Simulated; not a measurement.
# Pu2SO2, PBE +U: a self-consistent calculation at fixed positions

Program: an electronic-structure code (development build), plane waves with its own PAW datasets. The cell matches entry 2310990 of the Crystallography Open Database, at 1.029 times its volume per atom.

## Input

Lengths are in Å, energies in eV and positions fractional. Keys for the starting density, mixing and convergence are left out.

```yaml
crystal:
  lattice:
    - [3.96444282, 0.0, 0.0]
    - [-1.98222141, 3.43330642, 0.0]
    - [0.0, 0.0, 6.85373117]
  atoms:
    - { symbol: Pu, position: [0.3333, 0.6667, 0.29], spin: 5.0 }
    - { symbol: Pu, position: [0.6667, 0.3333, 0.71], spin: 5.0 }
    - { symbol: S, position: [0.0, 0.0, 0.0] }
    - { symbol: O, position: [0.3333, 0.6667, 0.64] }
    - { symbol: O, position: [0.6667, 0.3333, 0.36] }
kpoints:
  mp_grid: { grid: [5, 5, 3], shift: [0.0, 0.0, 0.5] }
magnetization:
  spin_polarized: true
scf:
  occupations: { method: fermi_dirac }
hamiltonian:
  pseudopotentials: { kind: paw }
  xc: pbe
  hubbard:
    projectors: all-electron-ortho-atomic
    sites: [{ species: Pu, l: f, u: 4.99, j: 0.96 }]
basis:
  ecutwfc: 420
```

## Result

- Free energy: -32188.2785 eV per cell, -6437.6557 eV per atom (its zero depends on the PAW datasets)
- Energy extrapolated to zero smearing: -32188.2785 eV per cell
- Valence electrons: 50
- k-points at the start of the run: 38 (the crystal's symmetry wasn't imposed)
- Spin: collinear
- Total spin moment of the cell: about 6.0 μB

Electrons near each atom are the smooth valence density's integral over a sphere (radii in Å: Pu 1.40, S 1.32, O 0.95). The spheres may overlap, only waves up to 11 Å⁻¹ are summed, and the values aren't ionic charges. The spin moments are the program's own, from other spheres that don't overlap.

| Atom | Electrons | Spin moment, μB |
|---|---|---|
| Pu 1 | 13.24 | 2.63 |
| Pu 2 | 13.24 | 2.63 |
| S 3 | 5.39 | -0.01 |
| O 4 | 5.73 | -0.01 |
| O 5 | 5.73 | -0.01 |

Long-wave Fourier components of the smooth valence density, as the integral over the cell of the density times exp(-iG·r), in electrons:

| h k l | d, Å | Re | Im |
|---|---|---|---|
| 0 0 1 | 6.854 | -8.71 | 0.00 |
| 1 0 0 | 3.433 | -10.4 | -0.02 |
| 1 -1 0 | 3.433 | -10.4 | 0.00 |
| 0 1 0 | 3.433 | -10.4 | -0.02 |
| 0 0 2 | 3.427 | -13.8 | 0.00 |
| 1 0 1 | 3.070 | 1.01 | 0.02 |
| 1 0 -1 | 3.070 | 14.5 | 0.01 |
| 1 -1 1 | 3.070 | 14.5 | 0.00 |
| 1 -1 -1 | 3.070 | 0.99 | 0.00 |
| 0 1 1 | 3.070 | 14.5 | 0.01 |
| 0 1 -1 | 3.070 | 1.01 | 0.02 |
| 1 0 2 | 2.425 | 5.13 | 0.02 |
| 1 0 -2 | 2.425 | 9.02 | -0.03 |
| 1 -1 2 | 2.425 | 9.01 | 0.00 |

This state isn't known to be the ground state. An open f shell has many self-consistent states, and a run often ends in a higher one.
